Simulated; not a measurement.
# CsHgN3O6, PBE: a self-consistent calculation at fixed positions

Program: an electronic-structure code (development build), plane waves with its own PAW datasets. The cell is a slab in vacuum. It was generated, and needn't be a real material.

## Input

Lengths are in Å, energies in eV and positions fractional. Keys for the starting density, mixing and convergence are left out.

```yaml
crystal:
  lattice:
    - [5.432663, 0.0, 0.0]
    - [-0.088164, 5.443051, 0.0]
    - [0.0, 0.0, 16.747034]
  atoms:
    - { symbol: Cs, position: [0.018014, 0.992984, 0.206194] }
    - { symbol: Hg, position: [0.500296, 0.513915, 0.03847] }
    - { symbol: "N", position: [0.973348, 0.493358, 0.042143] }
    - { symbol: "N", position: [0.489092, 0.019267, 0.039648] }
    - { symbol: "N", position: [0.530173, 0.50512, 0.204772] }
    - { symbol: O, position: [0.008429, 0.247333, 0.04122] }
    - { symbol: O, position: [0.98812, 0.748527, 0.043273] }
    - { symbol: O, position: [0.512741, 0.986927, 0.288657] }
    - { symbol: O, position: [0.509576, 0.995224, 0.130462] }
    - { symbol: O, position: [0.246987, 0.488044, 0.201519] }
    - { symbol: O, position: [0.762415, 0.51231, 0.206336] }
kpoints:
  mp_grid: { grid: [4, 4, 1], shift: [0.5, 0.5, 0.0] }
magnetization:
  spin_polarized: false
scf:
  occupations: { method: fermi_dirac }
  lower_state_search: "off"
hamiltonian:
  pseudopotentials: { kind: paw }
  xc: pbe
basis:
  ecutwfc: 420
```

## Result

- Free energy: -24015.9743 eV per cell, -2183.2704 eV per atom (its zero depends on the PAW datasets)
- Energy extrapolated to zero smearing: -24015.6757 eV per cell
- Valence electrons: 80
- k-points at the start of the run: 8
- Spin: not polarised

Electrons near each atom are the smooth valence density's integral over a sphere (radii in Å: Cs 1.40, Hg 1.40, N 1.02, O 0.95). The spheres may overlap, only waves up to 11 Å⁻¹ are summed, and the values aren't ionic charges.

| Atom | Electrons |
|---|---|
| Cs 1 | 6.71 |
| Hg 2 | 18.42 |
| N 3 | 5.19 |
| N 4 | 4.39 |
| N 5 | 5.15 |
| O 6 | 5.58 |
| O 7 | 5.54 |
| O 8 | 5.22 |
| O 9 | 5.43 |
| O 10 | 5.37 |
| O 11 | 5.76 |

Long-wave Fourier components of the smooth valence density, as the integral over the cell of the density times exp(-iG·r), in electrons:

| h k l | d, Å | Re | Im |
|---|---|---|---|
| 0 0 1 | 16.747 | 49.7 | -44.8 |
| 0 0 2 | 8.373 | 9.01 | -34.8 |
| 0 0 3 | 5.582 | 10.0 | -10.4 |
| 0 1 0 | 5.443 | -14.5 | 1.84 |
| 1 0 0 | 5.432 | -15.0 | 1.31 |
| 0 1 1 | 5.176 | -15.0 | 3.97 |
| 0 1 -1 | 5.176 | -17.4 | -2.30 |
| 1 0 1 | 5.167 | -7.04 | 8.75 |
| 1 0 -1 | 5.167 | -8.72 | -7.73 |
| 0 1 2 | 4.564 | -11.1 | 9.55 |
| 0 1 -2 | 4.564 | -12.2 | -9.84 |
| 1 0 2 | 4.557 | -1.98 | 3.77 |
| 1 0 -2 | 4.557 | -2.31 | -3.97 |
| 0 0 4 | 4.187 | 23.4 | -14.6 |

This state isn't known to be the ground state.
